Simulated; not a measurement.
# MnMg2Pr, PBE: a self-consistent calculation at fixed positions

Program: an electronic-structure code (development build), plane waves with its own PAW datasets. The cell is a known structure type with other elements put in, then strained and with its atoms displaced. It was generated, and needn't be a real material.

## Input

Lengths are in Å, energies in eV and positions fractional. Keys for the starting density, mixing and convergence are left out.

```yaml
crystal:
  lattice:
    - [-0.006428, 3.591743, 3.605563]
    - [3.596652, 0.014024, 3.585112]
    - [3.633388, 3.608028, -0.022712]
  atoms:
    - { symbol: Mn, position: [0.983998, 0.009728, 0.997882] }
    - { symbol: Mg, position: [0.2464, 0.250084, 0.254538] }
    - { symbol: Mg, position: [0.746711, 0.740228, 0.750793] }
    - { symbol: Pr, position: [0.478017, 0.500792, 0.493511] }
kpoints:
  mp_grid: { grid: [4, 4, 4], shift: [0.0, 0.5, 0.0] }
magnetization:
  spin_polarized: false
scf:
  occupations: { method: fermi_dirac, width: 0.0115 }
  lower_state_search: "off"
hamiltonian:
  pseudopotentials: { kind: paw }
  xc: pbe
basis:
  ecutwfc: 420
```

## Result

- Free energy: -14677.8810 eV per cell, -3669.4703 eV per atom (its zero depends on the PAW datasets)
- Energy extrapolated to zero smearing: -14677.8767 eV per cell
- Valence electrons: 48
- k-points at the start of the run: 32
- Spin: not polarised

Electrons near each atom are the smooth valence density's integral over a sphere (radii in Å: Mn 1.40, Mg 1.40, Pr 1.40). The spheres may overlap, only waves up to 11 Å⁻¹ are summed, and the values aren't ionic charges.

| Atom | Electrons |
|---|---|
| Mn 1 | 13.99 |
| Mg 2 | 8.95 |
| Mg 3 | 8.95 |
| Pr 4 | 10.46 |

Long-wave Fourier components of the smooth valence density, as its integral over the cell times exp(-iG·r), in electrons:

| h k l | d, Å | Re | Im |
|---|---|---|---|
| 0 0 1 | 4.193 | 4.01 | -0.17 |
| 1 0 0 | 4.168 | 4.25 | 0.12 |
| 1 1 1 | 4.158 | 5.01 | -0.74 |
| 0 1 0 | 4.136 | 3.70 | -0.73 |
| 0 1 1 | 3.618 | 3.16 | -0.52 |
| 1 1 0 | 3.607 | 3.09 | 0.58 |
| 1 0 1 | 3.593 | 2.92 | 2.48 |
| 1 0 -1 | 2.570 | 26.7 | 1.73 |
| 1 1 2 | 2.560 | 26.5 | 1.76 |
| 0 1 -1 | 2.546 | 26.5 | -0.26 |
| 2 1 1 | 2.545 | 26.2 | 3.45 |
| 1 2 1 | 2.539 | 26.3 | 1.49 |
| 1 -1 0 | 2.539 | 26.3 | 1.97 |
| 0 1 2 | 2.192 | 5.65 | -0.53 |

This state isn't known to be the ground state.
